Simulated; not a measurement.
# Ga2Gd, a composed functional: a self-consistent calculation at fixed positions

Program: an electronic-structure code (development build), plane waves with its own PAW datasets. The cell is a known structure type with other elements put in, at an estimated volume. It was generated, and needn't be a real material.

## Input

Lengths are in Å, energies in eV and positions fractional. Keys for the starting density, mixing and convergence are left out.

```yaml
crystal:
  lattice:
    - [3.908549, 0.0, 0.0]
    - [-1.954275, 3.384904, 0.0]
    - [0.0, 0.0, 4.611099]
  atoms:
    - { symbol: Ga, position: [0.3333, 0.6667, 0.5] }
    - { symbol: Ga, position: [0.6666, 0.3333, 0.5] }
    - { symbol: Gd, position: [0.0, 0.0, 0.0] }
kpoints:
  mp_grid: { grid: [5, 5, 4], shift: [0.0, 0.0, 0.0] }
magnetization:
  spin_polarized: false
scf:
  occupations: { method: gaussian, width: 0.0173 }
  lower_state_search: "off"
hamiltonian:
  pseudopotentials: { kind: paw }
  xc: { exchange: { pbe: 0.76, rpw86: 0.24 }, correlation: pbe }
basis:
  ecutwfc: 420
```

## Result

- Free energy: -16921.7499 eV per cell, -5640.5833 eV per atom (its zero depends on the PAW datasets)
- Energy extrapolated to zero smearing: -16921.7483 eV per cell
- Valence electrons: 44
- k-points at the start of the run: 27
- Spin: not polarised

Electrons near each atom are the smooth valence density's integral over a sphere (radii in Å: Ga 1.40, Gd 1.40). The spheres may overlap, only waves up to 11 Å⁻¹ are summed, and the values aren't ionic charges.

| Atom | Electrons |
|---|---|
| Ga 1 | 12.54 |
| Ga 2 | 12.54 |
| Gd 3 | 15.84 |

Long-wave Fourier components of the smooth valence density, as its integral over the cell times exp(-iG·r), in electrons:

| h k l | d, Å | Re | Im |
|---|---|---|---|
| 0 0 1 | 4.611 | -8.03 | 0.00 |
| 0 1 0 | 3.385 | 1.81 | 0.00 |
| 1 0 0 | 3.385 | 1.81 | 0.00 |
| 1 -1 0 | 3.385 | 1.81 | 0.00 |
| 0 1 1 | 2.729 | 18.3 | 0.00 |
| 0 1 -1 | 2.729 | 18.3 | 0.00 |
| 1 0 1 | 2.729 | 18.3 | 0.00 |
| 1 0 -1 | 2.729 | 18.3 | 0.00 |
| 1 -1 1 | 2.729 | 18.3 | 0.00 |
| 1 -1 -1 | 2.729 | 18.3 | 0.00 |
| 0 0 2 | 2.305 | 23.3 | 0.00 |
| 1 1 0 | 1.954 | 19.8 | 0.00 |
| 1 -2 0 | 1.954 | 19.8 | 0.00 |
| 2 -1 0 | 1.954 | 19.8 | 0.01 |

A later search on this cell and these settings reached a state 22 meV per atom lower, so the state above isn't the ground state.
